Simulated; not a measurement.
# Hg2Ni2, PBE: a self-consistent calculation at fixed positions

Program: an electronic-structure code (development build), plane waves with its own PAW datasets. The cell is a known structure type with other elements put in, at an estimated volume. It was generated, and needn't be a real material.

## Input

Lengths are in Å, energies in eV and positions fractional. Keys for the starting density, mixing and convergence are left out.

```yaml
crystal:
  lattice:
    - [4.344423, 0.0, 0.0]
    - [-2.172212, 3.762382, 0.0]
    - [0.0, 0.0, 5.432983]
  atoms:
    - { symbol: Hg, position: [0.3333, 0.6667, 0.25] }
    - { symbol: Hg, position: [0.6666, 0.3333, 0.75] }
    - { symbol: Ni, position: [0.0, 0.0, 0.0], spin: 1.9, spin_axis: [0.0, 0.0, 1.0] }
    - { symbol: Ni, position: [0.0, 0.0, 0.5], spin: 1.9, spin_axis: [0.86603, 0.0, 0.5] }
kpoints:
  mp_grid: { grid: [5, 5, 4], shift: [0.0, 0.0, 0.0] }
magnetization:
  noncollinear: true
  spin_orbit: false
scf:
  occupations: { method: fermi_dirac, width: 0.0376 }
hamiltonian:
  pseudopotentials: { kind: paw }
  xc: pbe
basis:
  ecutwfc: 420
```

## Result

The moments were held by a constraint that the input above leaves out: spin_locking {"lock_directions": true}.

- Free energy: -39304.3278 eV per cell, -9826.0819 eV per atom (its zero depends on the PAW datasets)
- Energy extrapolated to zero smearing: -39304.3142 eV per cell
- Valence electrons: 76
- k-points at the start of the run: 27
- Spin: spinor wavefunctions
- Total spin moment of the cell: about (0.3, 0.0, 0.5) μB

Electrons near each atom are the smooth valence density's integral over a sphere (radii in Å: Hg 1.40, Ni 1.38). The spheres may overlap, only waves up to 11 Å⁻¹ are summed, and the values aren't ionic charges. The spin moments are the program's own, under a smooth weight round each atom that overlaps its neighbours', so an atom can show some of a neighbour's spin and they needn't add up to the total.

| Atom | Electrons | Spin moment (x, y, z), μB |
|---|---|---|
| Hg 1 | 18.48 | 0.00, 0.00, 0.00 |
| Hg 2 | 18.48 | 0.00, 0.00, 0.00 |
| Ni 3 | 17.17 | 0.01, 0.00, 0.33 |
| Ni 4 | 17.17 | 0.28, 0.00, 0.17 |

Long-wave Fourier components of the smooth valence density, as its integral over the cell times exp(-iG·r), in electrons:

| h k l | d, Å | Re | Im |
|---|---|---|---|
| 0 1 0 | 3.762 | 15.2 | 0.00 |
| 1 0 0 | 3.762 | 15.2 | 0.00 |
| 1 -1 0 | 3.762 | 15.2 | 0.00 |
| 0 1 1 | 3.093 | 22.1 | 0.00 |
| 0 1 -1 | 3.093 | -22.1 | 0.00 |
| 1 0 1 | 3.093 | -22.1 | -0.01 |
| 1 0 -1 | 3.093 | 22.1 | 0.01 |
| 1 -1 1 | 3.093 | 22.1 | 0.01 |
| 1 -1 -1 | 3.093 | -22.1 | -0.01 |
| 0 0 2 | 2.716 | 2.92 | 0.00 |
| 0 1 2 | 2.202 | 31.6 | 0.00 |
| 0 1 -2 | 2.202 | 31.6 | 0.00 |
| 1 0 2 | 2.202 | 31.6 | 0.00 |
| 1 0 -2 | 2.202 | 31.6 | 0.00 |
